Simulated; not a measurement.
# Ba3Zr, r2SCAN with spin-orbit coupling: a self-consistent calculation at fixed positions

Program: an electronic-structure code (development build), plane waves with its own PAW datasets. The cell is a known structure type with other elements put in, at an estimated volume. It was generated, and needn't be a real material.

## Input

Lengths are in Å, energies in eV and positions fractional. Keys for the starting density, mixing and convergence are left out.

```yaml
crystal:
  lattice:
    - [4.960082, 0.0, 0.0]
    - [0.0, 4.960082, 0.0]
    - [0.0, 0.0, 4.838639]
  atoms:
    - { symbol: Ba, position: [0.0, 0.5, 0.5] }
    - { symbol: Ba, position: [0.5, 0.0, 0.5] }
    - { symbol: Ba, position: [0.5, 0.5, 0.0] }
    - { symbol: Zr, position: [0.0, 0.0, 0.0] }
kpoints:
  mp_grid: { grid: [4, 4, 4], shift: [0.0, 0.0, 0.5] }
magnetization:
  noncollinear: true
  spin_orbit: true
scf:
  occupations: { method: methfessel_paxton, width: 0.0301 }
hamiltonian:
  pseudopotentials: { kind: paw_fr }
  xc: r2scan
basis:
  ecutwfc: 500
```

## Result

- Free energy: -22039.0598 eV per cell, -5509.7649 eV per atom (its zero depends on the PAW datasets)
- Energy extrapolated to zero smearing: -22039.0597 eV per cell
- Valence electrons: 42
- k-points at the start of the run: 12
- Spin: spinor wavefunctions, with every site's spin moment under 0.01 μB

Electrons near each atom are the smooth valence density's integral over a sphere (radii in Å: Ba 1.40, Zr 1.40). The spheres may overlap, only waves up to 11 Å⁻¹ are summed, and the values aren't ionic charges.

| Atom | Electrons |
|---|---|
| Ba 1 | 7.59 |
| Ba 2 | 7.59 |
| Ba 3 | 7.59 |
| Zr 4 | 10.03 |

Long-wave Fourier components of the smooth valence density, as its integral over the cell times exp(-iG·r), in electrons:

| h k l | d, Å | Re | Im |
|---|---|---|---|
| 0 1 0 | 4.960 | 2.56 | 0.00 |
| 1 0 0 | 4.960 | 2.56 | 0.00 |
| 0 0 1 | 4.839 | 2.59 | 0.00 |
| 1 1 0 | 3.507 | 2.53 | 0.00 |
| 1 -1 0 | 3.507 | 2.53 | 0.00 |
| 0 1 1 | 3.464 | 2.55 | 0.00 |
| 0 1 -1 | 3.464 | 2.55 | 0.00 |
| 1 0 1 | 3.464 | 2.55 | 0.00 |
| 1 0 -1 | 3.464 | 2.55 | 0.00 |
| 1 1 1 | 2.840 | 14.4 | 0.00 |
| 1 1 -1 | 2.840 | 14.4 | 0.00 |
| 1 -1 1 | 2.840 | 14.4 | 0.00 |
| 1 -1 -1 | 2.840 | 14.4 | 0.00 |
| 0 2 0 | 2.480 | 11.1 | 0.00 |

A later search on this cell and these settings reached a lower state, so the state above isn't the ground state.
